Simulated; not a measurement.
# CBH2, r2SCAN: a self-consistent calculation at fixed positions

Program: an electronic-structure code (development build), plane waves with its own PAW datasets. The system is an isolated atom, molecule or cluster in a periodic box.

## Input

Lengths are in Å, energies in eV and positions fractional. Keys for the starting density, mixing and convergence are left out.

```yaml
crystal:
  lattice:
    - [9.340701, 0.0, 0.0]
    - [0.0, 10.353562, 0.0]
    - [0.0, 0.0, 10.305545]
  atoms:
    - { symbol: C, position: [0.492985763, 0.499822275, 0.504733877] }
    - { symbol: B, position: [0.463018553, 0.596289028, 0.588450039], spin: 1.0 }
    - { symbol: H, position: [0.536981447, 0.510088783, 0.411549961] }
    - { symbol: H, position: [0.469729101, 0.403710972, 0.550410443] }
kpoints:
  mp_grid: { grid: [1, 1, 1], shift: [0.0, 0.0, 0.0] }
magnetization:
  spin_polarized: true
scf:
  occupations: { method: fermi_dirac, width: 0.0154 }
hamiltonian:
  pseudopotentials: { kind: paw }
  xc: r2scan
basis:
  ecutwfc: 500
```

## Result

- Free energy: -435.4837 eV per cell, -108.8709 eV per atom (its zero depends on the PAW datasets)
- Energy extrapolated to zero smearing: -435.4837 eV per cell
- Valence electrons: 9
- k-points at the start of the run: 1
- Spin: collinear
- Total spin moment of the cell: about 1.0 μB

Electrons near each atom are the smooth valence density's integral over a sphere (radii in Å: C 1.06, B 1.15, H 0.66). The spheres may overlap, only waves up to 11 Å⁻¹ are summed, and the values aren't ionic charges. The spin moments are the program's own, from other spheres that don't overlap.

| Atom | Electrons | Spin moment, μB |
|---|---|---|
| C 1 | 4.50 | 0.01 |
| B 2 | 2.90 | 0.20 |
| H 3 | 0.89 | 0.00 |
| H 4 | 0.80 | 0.00 |

Long-wave Fourier components of the smooth valence density, as its integral over the cell times exp(-iG·r), in electrons:

| h k l | d, Å | Re | Im |
|---|---|---|---|
| 0 1 0 | 10.354 | -7.91 | 1.09 |
| 0 0 1 | 10.306 | -7.95 | 1.35 |
| 1 0 0 | 9.341 | -8.23 | -0.74 |
| 0 1 1 | 7.304 | 6.47 | -1.75 |
| 0 1 -1 | 7.304 | 7.65 | 0.18 |
| 1 1 0 | 6.935 | 7.50 | -0.36 |
| 1 -1 0 | 6.935 | 7.03 | 1.49 |
| 1 0 1 | 6.921 | 7.67 | -0.55 |
| 1 0 -1 | 6.921 | 6.92 | 1.84 |
| 1 1 1 | 5.754 | -6.46 | 1.15 |
| 1 1 -1 | 5.754 | -6.90 | -0.82 |
| 1 -1 1 | 5.754 | -7.13 | -0.44 |
| 1 -1 -1 | 5.754 | -5.52 | -1.88 |
| 0 2 0 | 5.177 | 5.44 | -1.40 |

This state isn't known to be the ground state.
